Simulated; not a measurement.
# V2O2, r2SCAN: a self-consistent calculation at fixed positions

Program: an electronic-structure code (development build), plane waves with its own PAW datasets. The cell is a known structure type with other elements put in, at an estimated volume. It was generated, and needn't be a real material.

## Input

Lengths are in Å, energies in eV and positions fractional. Keys for the starting density, mixing and convergence are left out.

```yaml
crystal:
  lattice:
    - [4.42555095, 2.21277547, 2.21277547]
    - [2.21277547, 4.42555095, 2.21277547]
    - [2.21277547, 2.21277547, 4.42555095]
  atoms:
    - { symbol: V, position: [0.0, 0.0, 0.0], spin: 3.0 }
    - { symbol: V, position: [0.5, 0.5, 0.5], spin: -3.0 }
    - { symbol: O, position: [0.25, 0.25, 0.25] }
    - { symbol: O, position: [0.75, 0.75, 0.75] }
kpoints:
  mp_grid: { grid: [7, 7, 7], shift: [0.5, 0.5, 0.5] }
magnetization:
  spin_polarized: true
scf:
  occupations: { method: gaussian, width: 0.0831 }
hamiltonian:
  pseudopotentials: { kind: paw }
  xc: r2scan
basis:
  ecutwfc: 500
```

## Result

- Free energy: -6974.6173 eV per cell, -1743.6543 eV per atom (its zero depends on the PAW datasets)
- Energy extrapolated to zero smearing: -6974.6173 eV per cell
- Valence electrons: 38
- k-points at the start of the run: 44
- Spin: collinear
- Total spin moment of the cell: about 0.0 μB

Electrons near each atom are the smooth valence density's integral over a sphere (radii in Å: V 1.40, O 0.95). The spheres may overlap, only waves up to 11 Å⁻¹ are summed, and the values aren't ionic charges. The spin moments are the program's own, from other spheres that don't overlap.

| Atom | Electrons | Spin moment, μB |
|---|---|---|
| V 1 | 12.16 | 2.25 |
| V 2 | 12.16 | -2.25 |
| O 3 | 5.74 | 0.00 |
| O 4 | 5.74 | 0.00 |

Long-wave Fourier components of the smooth valence density, as its integral over the cell times exp(-iG·r), in electrons:

| h k l | d, Å | Re | Im |
|---|---|---|---|
| 0 1 1 | 2.555 | 6.89 | 0.00 |
| 1 0 1 | 2.555 | 6.89 | 0.00 |
| 1 1 0 | 2.555 | 6.89 | 0.00 |
| 2 2 2 | 2.555 | 6.91 | 0.00 |
| 1 1 2 | 2.213 | 19.9 | 0.00 |
| 1 2 1 | 2.213 | 19.9 | 0.00 |
| 2 1 1 | 2.213 | 19.9 | 0.00 |
| 0 1 -1 | 1.565 | 12.2 | 0.00 |
| 1 0 -1 | 1.565 | 12.2 | 0.00 |
| 1 -1 0 | 1.565 | 12.2 | 0.00 |
| 2 3 3 | 1.565 | 12.2 | 0.00 |
| 3 2 3 | 1.565 | 12.2 | 0.00 |
| 3 3 2 | 1.565 | 12.2 | 0.00 |
| 0 0 2 | 1.334 | 3.28 | 0.00 |

This state isn't known to be the ground state.
